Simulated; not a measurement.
# Gd2H4, PBE: a self-consistent calculation at fixed positions

Program: an electronic-structure code (development build), plane waves with its own PAW datasets. The cell is disordered. It was generated, and needn't be a real material.

## Input

Lengths are in Å, energies in eV and positions fractional. Keys for the starting density, mixing and convergence are left out.

```yaml
crystal:
  lattice:
    - [4.049787, -0.537244, 0.174152]
    - [0.258131, 4.79672, -0.125904]
    - [0.191667, 0.22661, 4.210179]
  atoms:
    - { symbol: Gd, position: [0.362749, 0.256963, 0.719419] }
    - { symbol: Gd, position: [0.931419, 0.813239, 0.269256] }
    - { symbol: H, position: [0.884435, 0.339903, 0.44901] }
    - { symbol: H, position: [0.490825, 0.668425, 0.979261] }
    - { symbol: H, position: [0.858627, 0.466791, 0.869949] }
    - { symbol: H, position: [0.078982, 0.658857, 0.763] }
kpoints:
  mp_grid: { grid: [5, 4, 4], shift: [0.5, 0.5, 0.5] }
magnetization:
  spin_polarized: false
scf:
  occupations: { method: fermi_dirac }
  lower_state_search: "off"
hamiltonian:
  pseudopotentials: { kind: paw }
  xc: pbe
basis:
  ecutwfc: 420
```

## Result

- Free energy: -18714.5012 eV per cell, -3119.0835 eV per atom (its zero depends on the PAW datasets)
- Energy extrapolated to zero smearing: -18713.6948 eV per cell
- Valence electrons: 40
- k-points at the start of the run: 40
- Spin: not polarised

Electrons near each atom are the smooth valence density's integral over a sphere (radii in Å: Gd 1.40, H 0.66). The spheres may overlap, only waves up to 11 Å⁻¹ are summed, and the values aren't ionic charges.

| Atom | Electrons |
|---|---|
| Gd 1 | 15.85 |
| Gd 2 | 15.84 |
| H 3 | 0.63 |
| H 4 | 0.60 |
| H 5 | 0.61 |
| H 6 | 0.63 |

Long-wave Fourier components of the smooth valence density, as the integral over the cell of the density times exp(-iG·r), in electrons:

| h k l | d, Å | Re | Im |
|---|---|---|---|
| 0 1 0 | 4.787 | 2.56 | -0.53 |
| 0 0 1 | 4.204 | -3.40 | 1.12 |
| 1 0 0 | 4.062 | 4.43 | -3.68 |
| 1 -1 0 | 3.230 | 15.4 | -14.4 |
| 0 1 1 | 3.218 | 19.4 | -3.44 |
| 0 1 -1 | 3.103 | -20.7 | 7.48 |
| 1 0 1 | 3.051 | 11.7 | -14.8 |
| 1 1 0 | 2.979 | -7.76 | 16.4 |
| 1 0 -1 | 2.807 | -12.4 | 15.5 |
| 1 -1 1 | 2.614 | -1.75 | 1.73 |
| 1 1 1 | 2.533 | 3.85 | -8.87 |
| 1 -1 -1 | 2.512 | -1.60 | 2.16 |
| 0 2 0 | 2.393 | -14.8 | 6.63 |
| 1 1 -1 | 2.340 | -1.11 | 3.50 |

This state isn't known to be the ground state. Spin polarisation was switched off, and a magnetic state may lie much lower.
